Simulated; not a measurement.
# Li4Cd2Sn2Se8, LDA: a self-consistent calculation at fixed positions

Program: an electronic-structure code (development build), plane waves with its own PAW datasets. The cell is a known structure type with other elements put in, at an estimated volume. It was generated, and needn't be a real material.

## Input

Lengths are in Å, energies in eV and positions fractional. Keys for the starting density, mixing and convergence are left out.

```yaml
crystal:
  lattice:
    - [6.790532, 0.0, 0.0]
    - [0.0, 7.141497, 0.0]
    - [-0.007375, 0.0, 8.45505]
  atoms:
    - { symbol: Li, position: [0.375, 0.159, 0.358] }
    - { symbol: Li, position: [0.875, 0.841, 0.858] }
    - { symbol: Li, position: [0.371, 0.6693, 0.092] }
    - { symbol: Li, position: [0.871, 0.3307, 0.592] }
    - { symbol: Cd, position: [0.36664, 0.67509, 0.61002] }
    - { symbol: Cd, position: [0.86664, 0.32491, 0.11002] }
    - { symbol: Sn, position: [0.86643, 0.82667, 0.35889] }
    - { symbol: Sn, position: [0.36643, 0.17333, 0.85889] }
    - { symbol: Se, position: [0.48956, 0.8181, 0.36109] }
    - { symbol: Se, position: [0.98956, 0.1819, 0.86109] }
    - { symbol: Se, position: [0.48933, 0.343, 0.61073] }
    - { symbol: Se, position: [0.98933, 0.657, 0.11073] }
    - { symbol: Se, position: [0.48955, 0.83501, 0.8544] }
    - { symbol: Se, position: [0.98955, 0.16499, 0.3544] }
    - { symbol: Se, position: [0.997, 0.67102, 0.60871] }
    - { symbol: Se, position: [0.497, 0.32898, 0.10871] }
kpoints:
  mp_grid: { grid: [3, 3, 2], shift: [0.0, 0.5, 0.0] }
magnetization:
  spin_polarized: false
scf:
  occupations: { method: methfessel_paxton, width: 0.1573 }
  lower_state_search: "off"
hamiltonian:
  pseudopotentials: { kind: paw }
  xc: lda
basis:
  ecutwfc: 420
```

## Result

- Free energy: -71879.0544 eV per cell, -4492.4409 eV per atom (its zero depends on the PAW datasets)
- Energy extrapolated to zero smearing: -71879.0544 eV per cell
- Valence electrons: 208
- k-points at the start of the run: 8
- Spin: not polarised

Electrons near each atom are the smooth valence density's integral over a sphere (radii in Å: Li 1.40, Cd 1.40, Sn 1.40, Se 1.40). The spheres may overlap, only waves up to 11 Å⁻¹ are summed, and the values aren't ionic charges.

| Atom | Electrons |
|---|---|
| Li 1 | 2.74 |
| Li 2 | 2.74 |
| Li 3 | 2.78 |
| Li 4 | 2.78 |
| Cd 5 | 19.01 |
| Cd 6 | 19.01 |
| Sn 7 | 12.33 |
| Sn 8 | 12.33 |
| Se 9 | 15.10 |
| Se 10 | 15.10 |
| Se 11 | 15.08 |
| Se 12 | 15.08 |
| Se 13 | 15.11 |
| Se 14 | 15.11 |
| Se 15 | 15.10 |
| Se 16 | 15.10 |

Long-wave Fourier components of the smooth valence density, as its integral over the cell times exp(-iG·r), in electrons:

| h k l | d, Å | Re | Im |
|---|---|---|---|
| 0 1 0 | 7.141 | -7.99 | 0.00 |
| 0 1 1 | 5.456 | -5.11 | -33.4 |
| 0 1 -1 | 5.456 | 5.11 | -33.4 |
| 1 0 -1 | 5.297 | -17.4 | 32.4 |
| 1 0 1 | 5.292 | 34.0 | -13.4 |
| 1 1 0 | 4.921 | 9.31 | -8.79 |
| 1 -1 0 | 4.921 | -9.31 | 8.79 |
| 1 1 -1 | 4.254 | -9.51 | -12.1 |
| 1 -1 -1 | 4.254 | -9.51 | -12.1 |
| 1 1 1 | 4.252 | -13.9 | -10.1 |
| 1 -1 1 | 4.252 | -13.9 | -10.1 |
| 0 0 2 | 4.228 | 1.51 | -11.8 |
| 0 1 2 | 3.638 | -15.2 | 72.4 |
| 0 1 -2 | 3.638 | -15.2 | -72.4 |

This state isn't known to be the ground state.
